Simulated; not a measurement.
# CdCrF6, PBE with spin-orbit coupling: a self-consistent calculation at fixed positions

Program: an electronic-structure code (development build), plane waves with its own PAW datasets. The cell is strained, with displaced atoms. It was generated, and needn't be a real material.

## Input

Lengths are in Å, energies in eV and positions fractional. Keys for the starting density, mixing and convergence are left out.

```yaml
crystal:
  lattice:
    - [2.600832, 4.628352, -0.032725]
    - [-2.582813, 4.617949, 0.006992]
    - [-0.042259, -3.095661, 4.810541]
  atoms:
    - { symbol: Cd, position: [0.495064, 0.515053, 0.517462] }
    - { symbol: Cr, position: [0.993242, 0.004563, 0.995179] }
    - { symbol: F, position: [0.231563, 0.612882, 0.780122] }
    - { symbol: F, position: [0.921555, 0.219784, 0.772518] }
    - { symbol: F, position: [0.637581, 0.92634, 0.770407] }
    - { symbol: F, position: [0.781732, 0.35886, 0.221043] }
    - { symbol: F, position: [0.078941, 0.776295, 0.217029] }
    - { symbol: F, position: [0.377207, 0.071308, 0.230565] }
kpoints:
  mp_grid: { grid: [4, 4, 4], shift: [0.0, 0.0, 0.0] }
magnetization:
  noncollinear: true
  spin_orbit: true
scf:
  occupations: { method: fermi_dirac }
hamiltonian:
  pseudopotentials: { kind: paw_fr }
  xc: pbe
basis:
  ecutwfc: 420
```

## Result

- Free energy: -16486.5330 eV per cell, -2060.8166 eV per atom (its zero depends on the PAW datasets)
- Energy extrapolated to zero smearing: -16486.3528 eV per cell
- Valence electrons: 76
- k-points at the start of the run: 36
- Spin: spinor wavefunctions, with every site's spin moment under 0.01 μB

Electrons near each atom are the smooth valence density's integral over a sphere (radii in Å: Cd 1.40, Cr 1.40, F 0.96). The spheres may overlap, only waves up to 11 Å⁻¹ are summed, and the values aren't ionic charges.

| Atom | Electrons |
|---|---|
| Cd 1 | 18.46 |
| Cr 2 | 14.48 |
| F 3 | 6.67 |
| F 4 | 6.69 |
| F 5 | 6.69 |
| F 6 | 6.67 |
| F 7 | 6.68 |
| F 8 | 6.66 |

Long-wave Fourier components of the smooth valence density, as its integral over the cell times exp(-iG·r), in electrons:

| h k l | d, Å | Re | Im |
|---|---|---|---|
| 0 0 1 | 4.801 | 1.07 | 2.19 |
| 1 1 -1 | 4.409 | 0.82 | -0.30 |
| 0 1 0 | 4.320 | -0.27 | 0.54 |
| 1 0 0 | 4.301 | -0.66 | 0.22 |
| 1 1 0 | 3.881 | 29.1 | 0.06 |
| 1 0 -1 | 3.862 | 29.3 | 2.10 |
| 0 1 -1 | 3.807 | 27.7 | 0.61 |
| 1 1 -2 | 2.849 | 20.3 | 1.59 |
| 0 1 1 | 2.829 | 19.8 | -2.93 |
| 1 0 1 | 2.797 | 20.1 | -0.53 |
| 2 1 -1 | 2.654 | 6.65 | 1.93 |
| 1 2 -1 | 2.645 | 6.73 | -1.25 |
| 1 -1 0 | 2.592 | 6.18 | 3.39 |
| 1 0 -2 | 2.449 | -6.45 | -2.74 |

A later search on this cell and these settings reached a state 107 meV per atom lower, so the state above isn't the ground state.
